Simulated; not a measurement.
# Zr2Ti2Al2, PBE: a self-consistent calculation at fixed positions

Program: an electronic-structure code (development build), plane waves with its own PAW datasets. The cell is a known structure type with other elements put in, at an estimated volume. It was generated, and needn't be a real material.

## Input

Lengths are in Å, energies in eV and positions fractional. Keys for the starting density, mixing and convergence are left out.

```yaml
crystal:
  lattice:
    - [0.0, 3.645716, 0.0]
    - [3.645716, 0.0, 0.0]
    - [1.822858, 1.822858, -7.113991]
  atoms:
    - { symbol: Zr, position: [0.32097, 0.32097, 0.35806] }
    - { symbol: Zr, position: [0.67903, 0.67903, 0.64194] }
    - { symbol: Ti, position: [0.5, 0.0, 0.0] }
    - { symbol: Ti, position: [0.0, 0.5, 0.0] }
    - { symbol: Al, position: [0.13029, 0.13029, 0.73942] }
    - { symbol: Al, position: [0.86971, 0.86971, 0.26058] }
kpoints:
  mp_grid: { grid: [5, 5, 3], shift: [0.0, 0.0, 0.0] }
magnetization:
  spin_polarized: false
scf:
  occupations: { method: fermi_dirac }
  lower_state_search: "off"
hamiltonian:
  pseudopotentials: { kind: paw }
  xc: pbe
basis:
  ecutwfc: 420
```

## Result

- Free energy: -14441.9945 eV per cell, -2406.9991 eV per atom (its zero depends on the PAW datasets)
- Energy extrapolated to zero smearing: -14441.8955 eV per cell
- Valence electrons: 54
- k-points at the start of the run: 24
- Spin: not polarised

Electrons near each atom are the smooth valence density's integral over a sphere (radii in Å: Zr 1.40, Ti 1.40, Al 1.40). The spheres may overlap, only waves up to 11 Å⁻¹ are summed, and the values aren't ionic charges.

| Atom | Electrons |
|---|---|
| Zr 1 | 10.26 |
| Zr 2 | 10.26 |
| Ti 3 | 11.37 |
| Ti 4 | 11.37 |
| Al 5 | 2.82 |
| Al 6 | 2.82 |

Long-wave Fourier components of the smooth valence density, as its integral over the cell times exp(-iG·r), in electrons:

| h k l | d, Å | Re | Im |
|---|---|---|---|
| 0 0 1 | 7.114 | 8.27 | 0.00 |
| 0 0 2 | 3.557 | 11.6 | 0.00 |
| 0 1 0 | 3.532 | -4.76 | 0.00 |
| 0 1 1 | 3.532 | -4.76 | 0.00 |
| 1 0 0 | 3.532 | -4.76 | 0.00 |
| 1 0 1 | 3.532 | -4.76 | 0.00 |
| 0 1 2 | 2.890 | 10.3 | 0.00 |
| 0 1 -1 | 2.890 | 10.3 | 0.00 |
| 1 0 2 | 2.890 | 10.3 | 0.00 |
| 1 0 -1 | 2.890 | 10.3 | 0.00 |
| 1 1 1 | 2.578 | -2.67 | 0.00 |
| 1 -1 0 | 2.578 | -2.67 | 0.00 |
| 1 1 0 | 2.424 | -17.5 | 0.00 |
| 1 1 2 | 2.424 | -17.5 | 0.00 |

This state isn't known to be the ground state.
